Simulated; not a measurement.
# CuKNa2Cl2, a composed functional: a self-consistent calculation at fixed positions

Program: an electronic-structure code (development build), plane waves with its own PAW datasets. The cell is a known structure type with other elements put in, at an estimated volume. It was generated, and needn't be a real material.

## Input

Lengths are in Å, energies in eV and positions fractional. Keys for the starting density, mixing and convergence are left out.

```yaml
crystal:
  lattice:
    - [0.0, 4.80382773, 0.0]
    - [4.80382773, 0.0, 0.0]
    - [2.40191386, 2.40191386, -6.04558439]
  atoms:
    - { symbol: Cu, position: [0.0, 0.0, 0.0], spin: 1.0 }
    - { symbol: K, position: [0.581, 0.581, 0.838] }
    - { symbol: Na, position: [0.266, 0.766, 0.468] }
    - { symbol: Na, position: [0.766, 0.266, 0.468] }
    - { symbol: Cl, position: [0.833, 0.833, 0.334] }
    - { symbol: Cl, position: [0.159, 0.159, 0.682] }
kpoints:
  mp_grid: { grid: [2, 2, 2], shift: [0, 0, 0] }
magnetization:
  spin_polarized: true
scf:
  occupations: { method: fermi_dirac, width: 0.0216 }
hamiltonian:
  pseudopotentials: { kind: paw }
  xc:
    exchange: pbe
    correlation: pbe
    exx: { coeff: 0.336, omega: 0.286 }
basis:
  ecutwfc: 420
```

## Result

The hybrid ran on the mesh above. Its free energy and density were then corrected to a 4×4×3 mesh, by adding the change that a PBE run showed between the two meshes.

- Free energy: -13298.7807 eV per cell, -2216.4634 eV per atom (its zero depends on the PAW datasets)
- Valence electrons: 60
- k-points at the start of the run: 4
- Spin: collinear, with every site's spin moment under 0.01 μB

Electrons near each atom are the smooth valence density's integral over a sphere (radii in Å: Cu 1.40, K 1.40, Na 1.40, Cl 1.28). The spheres may overlap, only waves up to 11 Å⁻¹ are summed, and the values aren't ionic charges.

| Atom | Electrons |
|---|---|
| Cu 1 | 19.21 |
| K 2 | 7.87 |
| Na 3 | 8.40 |
| Na 4 | 8.40 |
| Cl 5 | 6.51 |
| Cl 6 | 6.58 |

Long-wave Fourier components of the smooth valence density, as its integral over the cell times exp(-iG·r), in electrons:

| h k l | d, Å | Re | Im |
|---|---|---|---|
| 0 0 1 | 6.046 | 0.47 | 3.21 |
| 0 1 0 | 4.464 | 16.2 | 3.29 |
| 0 1 1 | 4.464 | 16.2 | -3.29 |
| 1 0 0 | 4.464 | 16.2 | 3.29 |
| 1 0 1 | 4.464 | 16.2 | -3.29 |
| 1 1 1 | 3.397 | 15.2 | 0.00 |
| 1 -1 0 | 3.397 | 15.2 | 0.00 |
| 0 1 -1 | 3.088 | 7.26 | 4.47 |
| 1 0 -1 | 3.088 | 7.26 | 4.47 |
| 0 1 2 | 3.088 | 7.26 | -4.47 |
| 1 0 2 | 3.088 | 7.26 | -4.47 |
| 0 0 2 | 3.023 | 20.7 | 10.2 |
| 1 1 0 | 2.961 | 26.8 | -7.03 |
| 1 1 2 | 2.961 | 26.8 | 7.04 |

This state isn't known to be the ground state.
